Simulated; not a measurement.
# Ir2P4, r2SCAN: a self-consistent calculation at fixed positions

Program: an electronic-structure code (development build), plane waves with its own PAW datasets. The cell is a known structure type with other elements put in, at an estimated volume. It was generated, and needn't be a real material.

## Input

Lengths are in Å, energies in eV and positions fractional. Keys for the starting density, mixing and convergence are left out.

```yaml
crystal:
  lattice:
    - [5.421454, 0.0, 0.0]
    - [0.0, 5.421454, 0.0]
    - [0.0, 0.0, 3.737445]
  atoms:
    - { symbol: Ir, position: [0.0, 0.0, 0.0] }
    - { symbol: Ir, position: [0.5, 0.5, 0.5] }
    - { symbol: P, position: [0.31, 0.31, 0.0] }
    - { symbol: P, position: [0.19, 0.81, 0.5] }
    - { symbol: P, position: [0.69, 0.69, 0.0] }
    - { symbol: P, position: [0.81, 0.19, 0.5] }
kpoints:
  mp_grid: { grid: [4, 4, 5], shift: [0.5, 0.5, 0.0] }
magnetization:
  spin_polarized: false
scf:
  occupations: { method: fermi_dirac, width: 0.1192 }
  lower_state_search: "off"
hamiltonian:
  pseudopotentials: { kind: paw }
  xc: r2scan
basis:
  ecutwfc: 500
```

## Result

- Free energy: -26935.0399 eV per cell, -4489.1733 eV per atom (its zero depends on the PAW datasets)
- Energy extrapolated to zero smearing: -26934.9328 eV per cell
- Valence electrons: 54
- k-points at the start of the run: 9
- Spin: not polarised

Electrons near each atom are the smooth valence density's integral over a sphere (radii in Å: Ir 1.40, P 1.39). The spheres may overlap, only waves up to 11 Å⁻¹ are summed, and the values aren't ionic charges.

| Atom | Electrons |
|---|---|
| Ir 1 | 16.39 |
| Ir 2 | 16.39 |
| P 3 | 4.66 |
| P 4 | 4.66 |
| P 5 | 4.66 |
| P 6 | 4.66 |

Long-wave Fourier components of the smooth valence density, as its integral over the cell times exp(-iG·r), in electrons:

| h k l | d, Å | Re | Im |
|---|---|---|---|
| 1 1 0 | 3.833 | 25.6 | 0.00 |
| 1 -1 0 | 3.833 | 25.6 | 0.00 |
| 0 1 1 | 3.077 | 17.7 | 0.00 |
| 0 1 -1 | 3.077 | 17.7 | 0.00 |
| 1 0 1 | 3.077 | 17.7 | 0.00 |
| 1 0 -1 | 3.077 | 17.7 | 0.00 |
| 0 2 0 | 2.711 | 14.0 | 0.00 |
| 2 0 0 | 2.711 | 14.0 | 0.00 |
| 1 1 1 | 2.676 | -4.30 | 0.00 |
| 1 1 -1 | 2.676 | -4.30 | 0.00 |
| 1 -1 1 | 2.676 | 4.30 | 0.00 |
| 1 -1 -1 | 2.676 | 4.30 | 0.00 |
| 1 2 0 | 2.425 | 2.38 | 0.00 |
| 1 -2 0 | 2.425 | -2.38 | 0.00 |

This state isn't known to be the ground state.
